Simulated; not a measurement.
# Bi2O2Br2, a composed functional: a self-consistent calculation at fixed positions

Program: an electronic-structure code (development build), plane waves with its own PAW datasets. The cell is a slab in vacuum. It was generated, and needn't be a real material.

## Input

Lengths are in Å, energies in eV and positions fractional. Keys for the starting density, mixing and convergence are left out.

```yaml
crystal:
  lattice:
    - [4.09395, 0.0, 0.0]
    - [-0.01126, 8.369748, 0.0]
    - [0.0, 0.0, 15.259183]
  atoms:
    - { symbol: Bi, position: [0.49141, 0.155582, 0.066627] }
    - { symbol: Bi, position: [0.988596, 0.862956, 0.193281] }
    - { symbol: O, position: [0.976185, 0.005167, 0.063865] }
    - { symbol: O, position: [0.462783, 0.018901, 0.193345] }
    - { symbol: Br, position: [0.49902, 0.668848, 0.066243] }
    - { symbol: Br, position: [0.943805, 0.359985, 0.194479] }
kpoints:
  mp_grid: { grid: [5, 2, 1], shift: [0.0, 0.5, 0.0] }
magnetization:
  spin_polarized: false
scf:
  occupations: { method: gaussian, width: 0.1007 }
  lower_state_search: "off"
hamiltonian:
  pseudopotentials: { kind: paw }
  xc: { exchange: rpbe, correlation: vwn5 }
basis:
  ecutwfc: 420
```

## Result

- Free energy: -31836.8592 eV per cell, -5306.1432 eV per atom (its zero depends on the PAW datasets)
- Energy extrapolated to zero smearing: -31836.8592 eV per cell
- Valence electrons: 56
- k-points at the start of the run: 5
- Spin: not polarised

Electrons near each atom are the smooth valence density's integral over a sphere (radii in Å: Bi 1.40, O 0.95, Br 1.40). The spheres may overlap, only waves up to 11 Å⁻¹ are summed, and the values aren't ionic charges.

| Atom | Electrons |
|---|---|
| Bi 1 | 12.51 |
| Bi 2 | 12.48 |
| O 3 | 5.56 |
| O 4 | 5.57 |
| Br 5 | 6.00 |
| Br 6 | 6.00 |

Long-wave Fourier components of the smooth valence density, as the integral over the cell of the density times exp(-iG·r), in electrons:

| h k l | d, Å | Re | Im |
|---|---|---|---|
| 0 0 1 | 15.259 | 34.4 | -36.5 |
| 0 1 0 | 8.370 | 20.6 | -1.20 |
| 0 0 2 | 7.630 | -2.09 | -34.9 |
| 0 1 1 | 7.338 | 14.5 | -16.9 |
| 0 1 -1 | 7.338 | 11.2 | 10.3 |
| 0 1 2 | 5.638 | -1.96 | -19.7 |
| 0 1 -2 | 5.638 | 0.33 | 7.17 |
| 0 0 3 | 5.086 | -12.2 | -10.2 |
| 0 1 3 | 4.347 | -11.2 | -8.75 |
| 0 1 -3 | 4.347 | 1.29 | -0.79 |
| 0 2 0 | 4.185 | 1.78 | -0.35 |
| 1 0 0 | 4.094 | -0.20 | 1.26 |
| 0 2 1 | 4.036 | 6.91 | -9.74 |
| 0 2 -1 | 4.036 | -6.46 | -5.49 |

This state isn't known to be the ground state.
